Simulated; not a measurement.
# ErBi, PBE: a self-consistent calculation at fixed positions

Program: an electronic-structure code (development build), plane waves with its own PAW datasets. The cell is a known structure type with other elements put in, then strained and with its atoms displaced. It was generated, and needn't be a real material.

## Input

Lengths are in Å, energies in eV and positions fractional. Keys for the starting density, mixing and convergence are left out.

```yaml
crystal:
  lattice:
    - [4.572229, 0.041973, -0.029111]
    - [0.041973, 4.673767, -0.088678]
    - [-0.03615, -0.110121, 5.476182]
  atoms:
    - { symbol: Er, position: [0.480183, 0.506355, 0.535235] }
    - { symbol: Bi, position: [0.97284, 0.981778, 0.933155] }
kpoints:
  mp_grid: { grid: [4, 4, 4], shift: [0.5, 0.5, 0.0] }
magnetization:
  spin_polarized: false
scf:
  occupations: { method: fermi_dirac }
  lower_state_search: "off"
hamiltonian:
  pseudopotentials: { kind: paw }
  xc: pbe
basis:
  ecutwfc: 420
```

## Result

- Free energy: -24482.1438 eV per cell, -12241.0719 eV per atom (its zero depends on the PAW datasets)
- Energy extrapolated to zero smearing: -24481.8199 eV per cell
- Valence electrons: 37
- k-points at the start of the run: 32
- Spin: not polarised

Electrons near each atom are the smooth valence density's integral over a sphere (radii in Å: Er 1.40, Bi 1.40). The spheres may overlap, only waves up to 11 Å⁻¹ are summed, and the values aren't ionic charges.

| Atom | Electrons |
|---|---|
| Er 1 | 19.80 |
| Bi 2 | 12.70 |

Long-wave Fourier components of the smooth valence density, as its integral over the cell times exp(-iG·r), in electrons:

| h k l | d, Å | Re | Im |
|---|---|---|---|
| 0 0 1 | 5.473 | -7.17 | 9.16 |
| 0 1 0 | 4.670 | -6.63 | 2.02 |
| 1 0 0 | 4.571 | -6.58 | -0.30 |
| 0 1 -1 | 3.623 | 24.8 | 0.11 |
| 1 0 -1 | 3.530 | 23.9 | 3.15 |
| 1 0 1 | 3.487 | 23.3 | 3.50 |
| 0 1 1 | 3.486 | 23.0 | 0.48 |
| 1 1 0 | 3.296 | 23.6 | 3.74 |
| 1 -1 0 | 3.238 | 23.5 | 2.97 |
| 1 1 -1 | 2.870 | -6.25 | -5.27 |
| 1 -1 1 | 2.809 | -7.62 | 4.08 |
| 1 1 1 | 2.779 | -8.42 | 6.48 |
| 1 -1 -1 | 2.765 | -6.29 | -7.72 |
| 0 0 2 | 2.736 | 17.1 | -0.80 |

This state isn't known to be the ground state.
